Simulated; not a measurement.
# Ba2F2Fe2P2, PBE: a self-consistent calculation at fixed positions

Program: an electronic-structure code (development build), plane waves with its own PAW datasets. The cell is a known structure type with other elements put in, then strained and with its atoms displaced. It was generated, and needn't be a real material.

## Input

Lengths are in Å, energies in eV and positions fractional. Keys for the starting density, mixing and convergence are left out.

```yaml
crystal:
  lattice:
    - [3.96855, -0.028721, -0.039375]
    - [-0.028721, 3.906511, -0.001731]
    - [-0.088011, -0.003869, 8.922909]
  atoms:
    - { symbol: Ba, position: [0.26464, 0.240584, 0.353001] }
    - { symbol: Ba, position: [0.732785, 0.702403, 0.644022] }
    - { symbol: F, position: [0.289747, 0.736066, 0.47788] }
    - { symbol: F, position: [0.759855, 0.215957, 0.513046] }
    - { symbol: Fe, position: [0.201732, 0.721595, 0.999307] }
    - { symbol: Fe, position: [0.766153, 0.277739, 0.992065] }
    - { symbol: P, position: [0.748646, 0.804415, 0.163738] }
    - { symbol: P, position: [0.221848, 0.247717, 0.85164] }
kpoints:
  mp_grid: { grid: [5, 5, 2], shift: [0.0, 0.5, 0.0] }
magnetization:
  spin_polarized: false
scf:
  occupations: { method: fermi_dirac }
  lower_state_search: "off"
hamiltonian:
  pseudopotentials: { kind: paw }
  xc: pbe
basis:
  ecutwfc: 420
```

## Result

- Free energy: -23994.1296 eV per cell, -2999.2662 eV per atom (its zero depends on the PAW datasets)
- Energy extrapolated to zero smearing: -23994.0474 eV per cell
- Valence electrons: 76
- k-points at the start of the run: 26
- Spin: not polarised

Electrons near each atom are the smooth valence density's integral over a sphere (radii in Å: Ba 1.40, F 0.96, Fe 1.40, P 1.39). The spheres may overlap, only waves up to 11 Å⁻¹ are summed, and the values aren't ionic charges.

| Atom | Electrons |
|---|---|
| Ba 1 | 7.63 |
| Ba 2 | 7.61 |
| F 3 | 6.84 |
| F 4 | 6.83 |
| Fe 5 | 15.77 |
| Fe 6 | 15.79 |
| P 7 | 4.56 |
| P 8 | 4.77 |

Long-wave Fourier components of the smooth valence density, as its integral over the cell times exp(-iG·r), in electrons:

| h k l | d, Å | Re | Im |
|---|---|---|---|
| 0 0 1 | 8.922 | 11.6 | 0.09 |
| 0 0 2 | 4.461 | 33.8 | 2.38 |
| 1 0 0 | 3.968 | 3.56 | 0.74 |
| 0 1 0 | 3.906 | -4.03 | -0.29 |
| 1 0 -1 | 3.652 | 12.2 | -0.62 |
| 1 0 1 | 3.599 | 1.88 | 0.68 |
| 0 1 -1 | 3.580 | -2.76 | 1.65 |
| 0 1 1 | 3.577 | -5.31 | -2.22 |
| 1 0 -2 | 2.994 | -7.49 | 0.42 |
| 0 0 3 | 2.974 | 15.1 | 1.64 |
| 0 1 -2 | 2.940 | -11.4 | -0.23 |
| 0 1 2 | 2.937 | 4.56 | 0.04 |
| 1 0 2 | 2.936 | 14.5 | 0.58 |
| 1 -1 0 | 2.804 | -23.0 | 0.82 |

This state isn't known to be the ground state.
